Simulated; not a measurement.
# Li4Y4O8, r2SCAN: a self-consistent calculation at fixed positions

Program: an electronic-structure code (development build), plane waves with its own PAW datasets. The cell is strained, with displaced atoms. It was generated, and needn't be a real material.

## Input

Lengths are in Å, energies in eV and positions fractional. Keys for the starting density, mixing and convergence are left out.

```yaml
crystal:
  lattice:
    - [6.157882, 0.121985, -0.010619]
    - [0.123281, 5.876771, -0.060077]
    - [-3.01965, -0.11249, 5.736332]
  atoms:
    - { symbol: Li, position: [0.255519, 0.627527, 0.001821] }
    - { symbol: Li, position: [0.746151, 0.13454, 0.493522] }
    - { symbol: Li, position: [0.74786, 0.375985, 0.99427] }
    - { symbol: Li, position: [0.246811, 0.880173, 0.500473] }
    - { symbol: "Y", position: [0.247458, 0.12856, 0.999384] }
    - { symbol: "Y", position: [0.747289, 0.626404, 0.506123] }
    - { symbol: "Y", position: [0.755817, 0.870324, 0.001934] }
    - { symbol: "Y", position: [0.251222, 0.371477, 0.500807] }
    - { symbol: O, position: [0.994478, 0.15403, 0.195052] }
    - { symbol: O, position: [0.004011, 0.651906, 0.298116] }
    - { symbol: O, position: [0.005396, 0.849387, 0.80492] }
    - { symbol: O, position: [0.009018, 0.345244, 0.707645] }
    - { symbol: O, position: [0.455044, 0.103243, 0.753404] }
    - { symbol: O, position: [0.561256, 0.597151, 0.757593] }
    - { symbol: O, position: [0.559996, 0.902053, 0.255046] }
    - { symbol: O, position: [0.44742, 0.405574, 0.248817] }
kpoints:
  mp_grid: { grid: [4, 3, 3], shift: [0.0, 0.0, 0.0] }
magnetization:
  spin_polarized: false
scf:
  occupations: { method: fermi_dirac }
  lower_state_search: "off"
hamiltonian:
  pseudopotentials: { kind: paw }
  xc: r2scan
basis:
  ecutwfc: 500
```

## Result

- Free energy: -20836.2556 eV per cell, -1302.2660 eV per atom (its zero depends on the PAW datasets)
- Energy extrapolated to zero smearing: -20836.2556 eV per cell
- Valence electrons: 104
- k-points at the start of the run: 19
- Spin: not polarised

Electrons near each atom are the smooth valence density's integral over a sphere (radii in Å: Li 1.40, Y 1.40, O 0.95). The spheres may overlap, only waves up to 11 Å⁻¹ are summed, and the values aren't ionic charges.

| Atom | Electrons |
|---|---|
| Li 1 | 3.12 |
| Li 2 | 3.06 |
| Li 3 | 3.20 |
| Li 4 | 3.01 |
| Y 5 | 9.08 |
| Y 6 | 9.03 |
| Y 7 | 9.10 |
| Y 8 | 9.04 |
| O 9 | 5.73 |
| O 10 | 5.73 |
| O 11 | 5.74 |
| O 12 | 5.74 |
| O 13 | 5.73 |
| O 14 | 5.74 |
| O 15 | 5.72 |
| O 16 | 5.73 |

Long-wave Fourier components of the smooth valence density, as the integral over the cell of the density times exp(-iG·r), in electrons:

| h k l | d, Å | Re | Im |
|---|---|---|---|
| 0 1 0 | 5.872 | -0.29 | -0.36 |
| 0 0 1 | 5.730 | 0.97 | 0.30 |
| 1 0 0 | 5.443 | 1.51 | 0.35 |
| 1 0 -1 | 5.401 | 0.86 | 0.15 |
| 0 1 -1 | 4.141 | 16.6 | 0.32 |
| 1 1 -1 | 4.068 | -2.09 | 0.37 |
| 0 1 1 | 4.062 | 17.2 | -0.19 |
| 1 1 0 | 4.047 | -17.3 | 0.40 |
| 1 -1 0 | 3.939 | 18.1 | -0.02 |
| 1 -1 -1 | 3.889 | -2.19 | -0.47 |
| 1 0 1 | 3.259 | 0.81 | 0.10 |
| 1 0 -2 | 3.232 | 2.64 | 0.18 |
| 2 0 -1 | 3.077 | -0.62 | 0.74 |
| 0 2 0 | 2.936 | -1.21 | -0.14 |

This state isn't known to be the ground state.
